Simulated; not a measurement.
# Sr4Pd4In2, PBE: a self-consistent calculation at fixed positions

Program: an electronic-structure code (development build), plane waves with its own PAW datasets. The cell matches entry 7222639 of the Crystallography Open Database, at 0.980 times its volume per atom.

## Input

Lengths are in Å, energies in eV and positions fractional. Keys for the starting density, mixing and convergence are left out.

```yaml
crystal:
  lattice:
    - [0.0, 5.994063, 0.0]
    - [5.207932, -2.997031, 0.0]
    - [1.951035, 0.0, -8.015626]
  atoms:
    - { symbol: Sr, position: [0.49104, 0.70288, 0.64786] }
    - { symbol: Sr, position: [0.78816, 0.29712, 0.85214] }
    - { symbol: Sr, position: [0.50896, 0.29712, 0.35214] }
    - { symbol: Sr, position: [0.21184, 0.70288, 0.14786] }
    - { symbol: Pd, position: [0.2688, 0.26626, 0.99699] }
    - { symbol: Pd, position: [0.00254, 0.73374, 0.50301] }
    - { symbol: Pd, position: [0.7312, 0.73374, 0.00301] }
    - { symbol: Pd, position: [0.99746, 0.26626, 0.49699] }
    - { symbol: In, position: [0.1345, 0.0, 0.75] }
    - { symbol: In, position: [0.8655, 0.0, 0.25] }
kpoints:
  mp_grid: { grid: [4, 4, 3], shift: [0.0, 0.0, 0.0] }
magnetization:
  spin_polarized: false
scf:
  occupations: { method: fermi_dirac, width: 0.0394 }
  lower_state_search: "off"
hamiltonian:
  pseudopotentials: { kind: paw }
  xc: pbe
basis:
  ecutwfc: 420
```

## Result

- Free energy: -53270.4766 eV per cell, -5327.0477 eV per atom (its zero depends on the PAW datasets)
- Energy extrapolated to zero smearing: -53270.4657 eV per cell
- Valence electrons: 138
- k-points at the start of the run: 17
- Spin: not polarised

Electrons near each atom are the smooth valence density's integral over a sphere (radii in Å: Sr 1.40, Pd 1.40, In 1.40). The spheres may overlap, only waves up to 11 Å⁻¹ are summed, and the values aren't ionic charges.

| Atom | Electrons |
|---|---|
| Sr 1 | 8.07 |
| Sr 2 | 8.07 |
| Sr 3 | 8.07 |
| Sr 4 | 8.07 |
| Pd 5 | 17.28 |
| Pd 6 | 17.28 |
| Pd 7 | 17.28 |
| Pd 8 | 17.28 |
| In 9 | 11.60 |
| In 10 | 11.60 |

Long-wave Fourier components of the smooth valence density, as its integral over the cell times exp(-iG·r), in electrons:

| h k l | d, Å | Re | Im |
|---|---|---|---|
| 1 0 0 | 5.157 | 30.3 | 0.00 |
| 1 -1 0 | 5.157 | 30.3 | 0.00 |
| 0 1 0 | 5.060 | 6.23 | 0.00 |
| 1 0 1 | 4.597 | -17.6 | 0.00 |
| 1 -1 -1 | 4.597 | 17.6 | 0.00 |
| 1 0 -1 | 4.117 | -28.1 | 0.00 |
| 1 -1 1 | 4.117 | 28.1 | 0.00 |
| 0 0 2 | 4.008 | 30.3 | 0.00 |
| 0 1 2 | 3.581 | 1.47 | 0.00 |
| 1 0 2 | 3.367 | 4.19 | 0.00 |
| 1 -1 -2 | 3.367 | 4.19 | 0.00 |
| 2 -1 0 | 2.997 | -11.5 | 0.00 |
| 1 -1 2 | 2.995 | 20.8 | 0.00 |
| 1 0 -2 | 2.995 | 20.8 | 0.00 |

This state isn't known to be the ground state.
